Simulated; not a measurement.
# Nb2La3N6, LDA with spin-orbit coupling: a self-consistent calculation at fixed positions

Program: an electronic-structure code (development build), plane waves with its own PAW datasets. The cell is strained, with displaced atoms. It was generated, and needn't be a real material.

## Input

Lengths are in Å, energies in eV and positions fractional. Keys for the starting density, mixing and convergence are left out.

```yaml
crystal:
  lattice:
    - [-0.006954, 4.120073, -0.077341]
    - [4.068593, -0.006954, 0.001143]
    - [2.02799, 2.248059, -9.823038]
  atoms:
    - { symbol: Nb, position: [0.386574, 0.431757, 0.186513] }
    - { symbol: Nb, position: [0.579542, 0.598289, 0.816654] }
    - { symbol: La, position: [0.01559, 0.041874, 0.990478] }
    - { symbol: La, position: [0.85944, 0.807566, 0.349719] }
    - { symbol: La, position: [0.218126, 0.156034, 0.647145] }
    - { symbol: "N", position: [0.285345, 0.278878, 0.394113] }
    - { symbol: "N", position: [0.718653, 0.683537, 0.586064] }
    - { symbol: "N", position: [0.902727, 0.374777, 0.173816] }
    - { symbol: "N", position: [0.496388, 0.908783, 0.157372] }
    - { symbol: "N", position: [0.069318, 0.575057, 0.846206] }
    - { symbol: "N", position: [0.583589, 0.125752, 0.838556] }
kpoints:
  mp_grid: { grid: [5, 5, 2], shift: [0.5, 0.0, 0.0] }
magnetization:
  noncollinear: true
  spin_orbit: true
scf:
  occupations: { method: fermi_dirac }
hamiltonian:
  pseudopotentials: { kind: paw_fr }
  xc: lda
basis:
  ecutwfc: 420
```

## Result

- Free energy: -29387.7961 eV per cell, -2671.6178 eV per atom (its zero depends on the PAW datasets)
- Energy extrapolated to zero smearing: -29387.7623 eV per cell
- Valence electrons: 89
- k-points at the start of the run: 26
- Spin: spinor wavefunctions, with every site's spin moment under 0.01 μB

Electrons near each atom are the smooth valence density's integral over a sphere (radii in Å: Nb 1.40, La 1.40, N 1.02). The spheres may overlap, only waves up to 11 Å⁻¹ are summed, and the values aren't ionic charges.

| Atom | Electrons |
|---|---|
| Nb 1 | 11.96 |
| Nb 2 | 11.93 |
| La 3 | 8.48 |
| La 4 | 8.30 |
| La 5 | 8.20 |
| N 6 | 4.72 |
| N 7 | 4.66 |
| N 8 | 4.92 |
| N 9 | 4.94 |
| N 10 | 4.95 |
| N 11 | 5.00 |

Long-wave Fourier components of the smooth valence density, as its integral over the cell times exp(-iG·r), in electrons:

| h k l | d, Å | Re | Im |
|---|---|---|---|
| 0 0 1 | 9.780 | 9.98 | -0.41 |
| 0 0 2 | 4.890 | -15.1 | 1.90 |
| 1 0 1 | 4.061 | -5.07 | -1.59 |
| 1 0 0 | 3.999 | -5.42 | -0.70 |
| 0 1 0 | 3.984 | -6.35 | -1.54 |
| 0 1 1 | 3.983 | -4.86 | -1.05 |
| 1 0 2 | 3.543 | 5.60 | 3.05 |
| 0 1 -1 | 3.452 | 2.54 | -2.20 |
| 0 1 2 | 3.451 | 5.50 | -1.18 |
| 1 0 -1 | 3.423 | 2.06 | 2.21 |
| 0 0 3 | 3.260 | -13.4 | 2.95 |
| 1 -1 0 | 2.899 | 17.4 | 1.05 |
| 1 0 3 | 2.892 | 15.3 | -1.72 |
| 1 1 1 | 2.889 | 17.7 | 0.22 |

This state isn't known to be the ground state.
